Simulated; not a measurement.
# CoPd, a composed functional: a self-consistent calculation at fixed positions

Program: an electronic-structure code (development build), plane waves with its own PAW datasets. The cell is a known structure type with other elements put in, at an estimated volume. It was generated, and needn't be a real material.

## Input

Lengths are in Å, energies in eV and positions fractional. Keys for the starting density, mixing and convergence are left out.

```yaml
crystal:
  lattice:
    - [0.0, 2.196455, 2.196455]
    - [2.196455, 0.0, 2.196455]
    - [2.196455, 2.196455, 0.0]
  atoms:
    - { symbol: Co, position: [0.0, 0.0, 0.0] }
    - { symbol: Pd, position: [0.5, 0.5, 0.5] }
kpoints:
  mp_grid: { grid: [4, 4, 4], shift: [0, 0, 0] }
magnetization:
  spin_polarized: false
scf:
  occupations: { method: fermi_dirac }
hamiltonian:
  pseudopotentials: { kind: paw }
  xc:
    exchange: pbe
    correlation: pbe
    exx: { coeff: 0.336, omega: 0.337 }
basis:
  ecutwfc: 420
```

## Result

The hybrid ran on the mesh above. Its free energy and density were then corrected to a 7×7×7 mesh, by adding the change that a PBE run showed between the two meshes.

- Free energy: -12095.1548 eV per cell, -6047.5774 eV per atom (its zero depends on the PAW datasets)
- Valence electrons: 35
- k-points at the start of the run: 8
- Spin: not polarised

Electrons near each atom are the smooth valence density's integral over a sphere (radii in Å: Co 1.39, Pd 1.40). The spheres may overlap, only waves up to 11 Å⁻¹ are summed, and the values aren't ionic charges.

| Atom | Electrons |
|---|---|
| Co 1 | 18.41 |
| Pd 2 | 18.29 |

Long-wave Fourier components of the smooth valence density, as its integral over the cell times exp(-iG·r), in electrons:

| h k l | d, Å | Re | Im |
|---|---|---|---|
| 0 0 1 | 2.536 | 1.52 | 0.00 |
| 0 1 0 | 2.536 | 1.52 | 0.00 |
| 1 0 0 | 2.536 | 1.52 | 0.00 |
| 1 1 1 | 2.536 | 1.52 | 0.00 |
| 0 1 1 | 2.196 | 18.9 | 0.00 |
| 1 0 1 | 2.196 | 18.9 | 0.00 |
| 1 1 0 | 2.196 | 18.9 | 0.00 |
| 0 1 -1 | 1.553 | 12.1 | 0.00 |
| 1 0 -1 | 1.553 | 12.1 | 0.00 |
| 1 1 2 | 1.553 | 12.1 | 0.00 |
| 1 2 1 | 1.553 | 12.1 | 0.00 |
| 1 -1 0 | 1.553 | 12.1 | 0.00 |
| 2 1 1 | 1.553 | 12.1 | 0.00 |
| 0 1 2 | 1.325 | 3.07 | 0.00 |

This state isn't known to be the ground state.
